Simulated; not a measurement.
# V2P2, r2SCAN: a self-consistent calculation at fixed positions

Program: an electronic-structure code (development build), plane waves with its own PAW datasets. The cell is a known structure type with other elements put in, then strained and with its atoms displaced. It was generated, and needn't be a real material.

## Input

Lengths are in Å, energies in eV and positions fractional. Keys for the starting density, mixing and convergence are left out.

```yaml
crystal:
  lattice:
    - [1.609721, 2.822758, -0.079341]
    - [-1.828693, 2.949182, -0.109643]
    - [0.04709, -0.169561, 5.196459]
  atoms:
    - { symbol: V, position: [0.989147, 0.012371, 0.978045] }
    - { symbol: V, position: [0.962104, 0.977625, 0.504037] }
    - { symbol: P, position: [0.305382, 0.39394, 0.204265] }
    - { symbol: P, position: [0.784677, 0.600138, 0.748977] }
kpoints:
  mp_grid: { grid: [6, 6, 4], shift: [0.0, 0.0, 0.0] }
magnetization:
  spin_polarized: false
scf:
  occupations: { method: cold, width: 0.1576 }
  lower_state_search: "off"
hamiltonian:
  pseudopotentials: { kind: paw }
  xc: r2scan
basis:
  ecutwfc: 500
```

## Result

- Free energy: -7353.6826 eV per cell, -1838.4206 eV per atom (its zero depends on the PAW datasets)
- Energy extrapolated to zero smearing: -7353.6814 eV per cell
- Valence electrons: 36
- k-points at the start of the run: 76
- Spin: not polarised

Electrons near each atom are the smooth valence density's integral over a sphere (radii in Å: V 1.40, P 1.39). The spheres may overlap, only waves up to 11 Å⁻¹ are summed, and the values aren't ionic charges.

| Atom | Electrons |
|---|---|
| V 1 | 13.28 |
| V 2 | 12.81 |
| P 3 | 5.18 |
| P 4 | 5.48 |

Long-wave Fourier components of the smooth valence density, as the integral over the cell of the density times exp(-iG·r), in electrons:

| h k l | d, Å | Re | Im |
|---|---|---|---|
| 0 0 1 | 5.188 | 0.91 | 1.96 |
| 0 1 0 | 3.047 | 13.9 | 0.49 |
| 1 1 0 | 2.876 | 14.0 | 3.45 |
| 1 0 0 | 2.855 | 15.8 | 2.58 |
| 0 1 -1 | 2.683 | 1.31 | -3.15 |
| 0 0 2 | 2.594 | 12.2 | 0.87 |
| 1 1 -1 | 2.587 | -1.45 | -3.12 |
| 0 1 1 | 2.575 | -1.61 | -0.68 |
| 1 0 -1 | 2.523 | 2.32 | -3.41 |
| 1 0 1 | 2.480 | -2.12 | 0.32 |
| 1 1 1 | 2.449 | 1.88 | -1.73 |
| 0 1 -2 | 2.022 | 11.6 | -1.07 |
| 1 1 -2 | 1.991 | 10.6 | 0.61 |
| 1 0 -2 | 1.939 | 10.6 | 0.31 |

This state isn't known to be the ground state.
